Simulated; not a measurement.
# Ga2B2O6, r2SCAN: a self-consistent calculation at fixed positions

Program: an electronic-structure code (development build), plane waves with its own PAW datasets. The cell matches entry 1520321 of the Crystallography Open Database, at 0.980 times its volume per atom.

## Input

Lengths are in Å, energies in eV and positions fractional. Keys for the starting density, mixing and convergence are left out.

```yaml
crystal:
  lattice:
    - [2.2676252, 1.30921223, 4.69374924]
    - [-2.2676252, 1.30921223, 4.69374924]
    - [0.0, -2.61842446, 4.69374924]
  atoms:
    - { symbol: Ga, position: [0.0, 0.0, 0.0] }
    - { symbol: Ga, position: [0.5, 0.5, 0.5] }
    - { symbol: B, position: [0.25, 0.25, 0.25] }
    - { symbol: B, position: [0.75, 0.75, 0.75] }
    - { symbol: O, position: [0.55201, 0.25, 0.94799] }
    - { symbol: O, position: [0.94799, 0.55201, 0.25] }
    - { symbol: O, position: [0.25, 0.94799, 0.55201] }
    - { symbol: O, position: [0.44799, 0.75, 0.05201] }
    - { symbol: O, position: [0.05201, 0.44799, 0.75] }
    - { symbol: O, position: [0.75, 0.05201, 0.44799] }
kpoints:
  mp_grid: { grid: [5, 5, 5], shift: [0.0, 0.0, 0.0] }
magnetization:
  spin_polarized: false
scf:
  occupations: { method: cold, width: 0.0335 }
  lower_state_search: "off"
hamiltonian:
  pseudopotentials: { kind: paw }
  xc: r2scan
basis:
  ecutwfc: 500
```

## Result

- Free energy: -11312.9391 eV per cell, -1131.2939 eV per atom (its zero depends on the PAW datasets)
- Energy extrapolated to zero smearing: -11312.9391 eV per cell
- Valence electrons: 68
- k-points at the start of the run: 19
- Spin: not polarised

Electrons near each atom are the smooth valence density's integral over a sphere (radii in Å: Ga 1.40, B 1.15, O 0.95). The spheres may overlap, only waves up to 11 Å⁻¹ are summed, and the values aren't ionic charges.

| Atom | Electrons |
|---|---|
| Ga 1 | 12.86 |
| Ga 2 | 12.86 |
| B 3 | 5.47 |
| B 4 | 5.47 |
| O 5 | 5.99 |
| O 6 | 5.99 |
| O 7 | 5.99 |
| O 8 | 5.99 |
| O 9 | 5.99 |
| O 10 | 5.99 |

Long-wave Fourier components of the smooth valence density, as its integral over the cell times exp(-iG·r), in electrons:

| h k l | d, Å | Re | Im |
|---|---|---|---|
| 1 1 0 | 3.430 | 12.8 | 0.00 |
| 0 1 1 | 3.430 | 12.8 | 0.00 |
| 1 0 1 | 3.430 | 12.8 | 0.00 |
| 1 1 2 | 2.622 | 21.4 | 0.00 |
| 1 2 1 | 2.622 | 21.4 | 0.00 |
| 2 1 1 | 2.622 | 21.4 | 0.00 |
| 2 2 2 | 2.347 | -8.32 | 0.00 |
| 0 1 -1 | 2.268 | 6.22 | 0.00 |
| 1 0 -1 | 2.268 | 6.22 | 0.00 |
| 1 -1 0 | 2.268 | 6.22 | 0.00 |
| 0 1 2 | 2.042 | 15.9 | 0.00 |
| 0 2 1 | 2.042 | -15.9 | 0.00 |
| 1 0 2 | 2.042 | -15.9 | 0.00 |
| 1 2 0 | 2.042 | 15.9 | 0.00 |

This state isn't known to be the ground state.
